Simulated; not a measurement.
# La2B4C4, r2SCAN: a self-consistent calculation at fixed positions

Program: an electronic-structure code (development build), plane waves with its own PAW datasets. The cell is a known structure type with other elements put in, then strained and with its atoms displaced. It was generated, and needn't be a real material.

## Input

Lengths are in Å, energies in eV and positions fractional. Keys for the starting density, mixing and convergence are left out.

```yaml
crystal:
  lattice:
    - [5.496629, -0.127184, 0.052258]
    - [-0.127184, 5.452189, 0.076119]
    - [0.034596, 0.050392, 3.773927]
  atoms:
    - { symbol: La, position: [0.993955, 0.005119, 0.032132] }
    - { symbol: La, position: [0.486779, 0.493567, 0.993578] }
    - { symbol: B, position: [0.366916, 0.859788, 0.477771] }
    - { symbol: B, position: [0.132206, 0.364593, 0.502469] }
    - { symbol: B, position: [0.630824, 0.141229, 0.496304] }
    - { symbol: B, position: [0.869474, 0.633749, 0.48736] }
    - { symbol: C, position: [0.150921, 0.660168, 0.493457] }
    - { symbol: C, position: [0.346522, 0.159024, 0.483281] }
    - { symbol: C, position: [0.828372, 0.322114, 0.484917] }
    - { symbol: C, position: [0.657607, 0.833549, 0.508499] }
kpoints:
  mp_grid: { grid: [4, 4, 5], shift: [0.5, 0.5, 0.0] }
magnetization:
  spin_polarized: false
scf:
  occupations: { method: fermi_dirac, width: 0.0975 }
  lower_state_search: "off"
hamiltonian:
  pseudopotentials: { kind: paw }
  xc: r2scan
basis:
  ecutwfc: 500
```

## Result

- Free energy: -14166.3976 eV per cell, -1416.6398 eV per atom (its zero depends on the PAW datasets)
- Energy extrapolated to zero smearing: -14166.3657 eV per cell
- Valence electrons: 50
- k-points at the start of the run: 40
- Spin: not polarised

Electrons near each atom are the smooth valence density's integral over a sphere (radii in Å: La 1.40, B 1.15, C 1.06). The spheres may overlap, only waves up to 11 Å⁻¹ are summed, and the values aren't ionic charges.

| Atom | Electrons |
|---|---|
| La 1 | 8.34 |
| La 2 | 8.34 |
| B 3 | 3.64 |
| B 4 | 3.51 |
| B 5 | 3.94 |
| B 6 | 3.58 |
| C 7 | 4.32 |
| C 8 | 4.23 |
| C 9 | 4.31 |
| C 10 | 4.17 |

Long-wave Fourier components of the smooth valence density, as the integral over the cell of the density times exp(-iG·r), in electrons:

| h k l | d, Å | Re | Im |
|---|---|---|---|
| 1 0 0 | 5.491 | -0.19 | -0.10 |
| 0 1 0 | 5.446 | 0.10 | -0.71 |
| 1 -1 0 | 3.961 | 4.91 | 0.49 |
| 1 1 0 | 3.780 | 5.00 | 1.02 |
| 0 0 1 | 3.772 | -7.81 | -1.89 |
| 0 1 1 | 3.143 | -0.45 | -1.26 |
| 1 0 1 | 3.138 | -0.09 | -1.50 |
| 1 0 -1 | 3.081 | 0.26 | 0.63 |
| 0 1 -1 | 3.061 | 0.08 | 0.83 |
| 2 0 0 | 2.746 | 2.53 | 0.57 |
| 1 -1 -1 | 2.740 | 11.8 | 0.61 |
| 1 -1 1 | 2.723 | 10.9 | 0.41 |
| 0 2 0 | 2.723 | 1.39 | -0.31 |
| 1 1 1 | 2.715 | 10.5 | -0.37 |

This state isn't known to be the ground state.
